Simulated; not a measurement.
# ErCr3, PBE: a self-consistent calculation at fixed positions

Program: an electronic-structure code (development build), plane waves with its own PAW datasets. The cell is a known structure type with other elements put in, at an estimated volume. It was generated, and needn't be a real material.

## Input

Lengths are in Å, energies in eV and positions fractional. Keys for the starting density, mixing and convergence are left out.

```yaml
crystal:
  lattice:
    - [3.93756, 0.0, 0.0]
    - [0.0, 3.93756, 0.0]
    - [0.0, 0.0, 3.93756]
  atoms:
    - { symbol: Er, position: [0.0, 0.0, 0.0], spin: 3.0 }
    - { symbol: Cr, position: [0.0, 0.5, 0.5], spin: 3.0 }
    - { symbol: Cr, position: [0.5, 0.0, 0.5], spin: -3.0 }
    - { symbol: Cr, position: [0.5, 0.5, 0.0], spin: -3.0 }
kpoints:
  mp_grid: { grid: [5, 5, 5], shift: [0.0, 0.0, 0.0] }
magnetization:
  spin_polarized: true
scf:
  occupations: { method: fermi_dirac, width: 0.0257 }
hamiltonian:
  pseudopotentials: { kind: paw }
  xc: pbe
basis:
  ecutwfc: 420
```

## Result

- Free energy: -22217.2156 eV per cell, -5554.3039 eV per atom (its zero depends on the PAW datasets)
- Energy extrapolated to zero smearing: -22217.2092 eV per cell
- Valence electrons: 64
- k-points at the start of the run: 63 (the crystal's symmetry wasn't imposed)
- Spin: collinear
- Total spin moment of the cell: about -0.1 μB

Electrons near each atom are the smooth valence density's integral over a sphere (radii in Å: Er 1.40, Cr 1.40). The spheres may overlap, only waves up to 11 Å⁻¹ are summed, and the values aren't ionic charges. The spin moments are the program's own, from other spheres that don't overlap.

| Atom | Electrons | Spin moment, μB |
|---|---|---|
| Er 1 | 20.44 | 2.64 |
| Cr 2 | 13.45 | 2.60 |
| Cr 3 | 13.44 | -2.55 |
| Cr 4 | 13.44 | -2.55 |

Long-wave Fourier components of the smooth valence density, as its integral over the cell times exp(-iG·r), in electrons:

| h k l | d, Å | Re | Im |
|---|---|---|---|
| 0 0 1 | 3.938 | 5.94 | 0.00 |
| 0 1 0 | 3.938 | 5.94 | 0.00 |
| 1 0 0 | 3.938 | 5.92 | 0.00 |
| 0 1 1 | 2.784 | 4.86 | 0.00 |
| 0 1 -1 | 2.784 | 4.86 | 0.00 |
| 1 0 1 | 2.784 | 4.83 | 0.00 |
| 1 0 -1 | 2.784 | 4.83 | 0.00 |
| 1 1 0 | 2.784 | 4.83 | 0.00 |
| 1 -1 0 | 2.784 | 4.83 | 0.00 |
| 1 1 1 | 2.273 | 34.1 | 0.00 |
| 1 1 -1 | 2.273 | 34.0 | 0.00 |
| 1 -1 1 | 2.273 | 34.0 | 0.00 |
| 1 -1 -1 | 2.273 | 34.1 | 0.00 |
| 0 0 2 | 1.969 | 29.4 | 0.00 |

A later search on this cell and these settings reached a state 10.0 meV per atom lower, so the state above isn't the ground state. An open f shell has many self-consistent states, and a run often ends in a higher one.
